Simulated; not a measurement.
# Fe2C2N6, PBE +U: a self-consistent calculation at fixed positions

Program: an electronic-structure code (development build), plane waves with its own PAW datasets. The cell is a known structure type with other elements put in, at an estimated volume. It was generated, and needn't be a real material.

## Input

Lengths are in Å, energies in eV and positions fractional. Keys for the starting density, mixing and convergence are left out.

```yaml
crystal:
  lattice:
    - [4.83056987, 0.0, 0.0]
    - [-2.41528494, 4.18339842, 0.0]
    - [0.0, -2.78892861, 5.197194]
  atoms:
    - { symbol: Fe, position: [0.0, 0.0, 0.0], spin: 4.0 }
    - { symbol: Fe, position: [0.5, 0.0, 0.5], spin: 4.0 }
    - { symbol: C, position: [0.25, 0.5, 0.75] }
    - { symbol: C, position: [0.75, 0.5, 0.25] }
    - { symbol: "N", position: [0.5181, 0.5, 0.75] }
    - { symbol: "N", position: [0.25, 0.7681, 0.75] }
    - { symbol: "N", position: [0.9819, 0.2319, 0.75] }
    - { symbol: "N", position: [0.4819, 0.5, 0.25] }
    - { symbol: "N", position: [0.75, 0.2319, 0.25] }
    - { symbol: "N", position: [0.0181, 0.7681, 0.25] }
kpoints:
  mp_grid: { grid: [5, 5, 4], shift: [0.0, 0.0, 0.0] }
magnetization:
  spin_polarized: true
  magnetic_field: -14.24
scf:
  occupations: { method: fermi_dirac }
hamiltonian:
  pseudopotentials: { kind: paw }
  xc: pbe
  hubbard:
    projectors: all-electron-ortho-atomic
    sites: [{ species: Fe, l: d, u_eff: 4.42 }]
basis:
  ecutwfc: 420
```

## Result

- Free energy: -11754.2935 eV per cell, -1175.4293 eV per atom (its zero depends on the PAW datasets)
- Energy extrapolated to zero smearing: -11754.2335 eV per cell
- Valence electrons: 70
- k-points at the start of the run: 33
- Spin: collinear
- Total spin moment of the cell: about -6.1 μB

Electrons near each atom are the smooth valence density's integral over a sphere (radii in Å: Fe 1.40, C 1.06, N 1.02). The spheres may overlap, only waves up to 11 Å⁻¹ are summed, and the values aren't ionic charges. The spin moments are the program's own, from other spheres that don't overlap.

| Atom | Electrons | Spin moment, μB |
|---|---|---|
| Fe 1 | 15.07 | -3.80 |
| Fe 2 | 15.07 | -3.80 |
| C 3 | 5.73 | -0.03 |
| C 4 | 5.73 | -0.03 |
| N 5 | 5.12 | 0.16 |
| N 6 | 5.12 | 0.16 |
| N 7 | 5.12 | 0.16 |
| N 8 | 5.12 | 0.16 |
| N 9 | 5.12 | 0.16 |
| N 10 | 5.12 | 0.16 |

Long-wave Fourier components of the smooth valence density, as its integral over the cell times exp(-iG·r), in electrons:

| h k l | d, Å | Re | Im |
|---|---|---|---|
| 0 1 0 | 3.686 | 13.5 | 0.00 |
| 1 0 -1 | 3.686 | 13.5 | 0.00 |
| 1 -1 1 | 3.686 | 13.5 | 0.00 |
| 0 1 -2 | 2.852 | 30.6 | 0.00 |
| 1 0 1 | 2.852 | 30.6 | 0.00 |
| 1 -1 -1 | 2.852 | 30.6 | 0.00 |
| 0 0 2 | 2.599 | -0.97 | 0.00 |
| 1 1 -1 | 2.415 | 16.2 | 0.00 |
| 2 -1 0 | 2.415 | 16.2 | 0.00 |
| 1 -2 1 | 2.415 | 16.2 | 0.00 |
| 1 1 0 | 2.190 | 10.7 | 0.00 |
| 1 1 -2 | 2.190 | -10.7 | 0.00 |
| 1 -2 0 | 2.190 | -10.7 | 0.00 |
| 1 -2 2 | 2.190 | 10.7 | 0.00 |

This state isn't known to be the ground state.
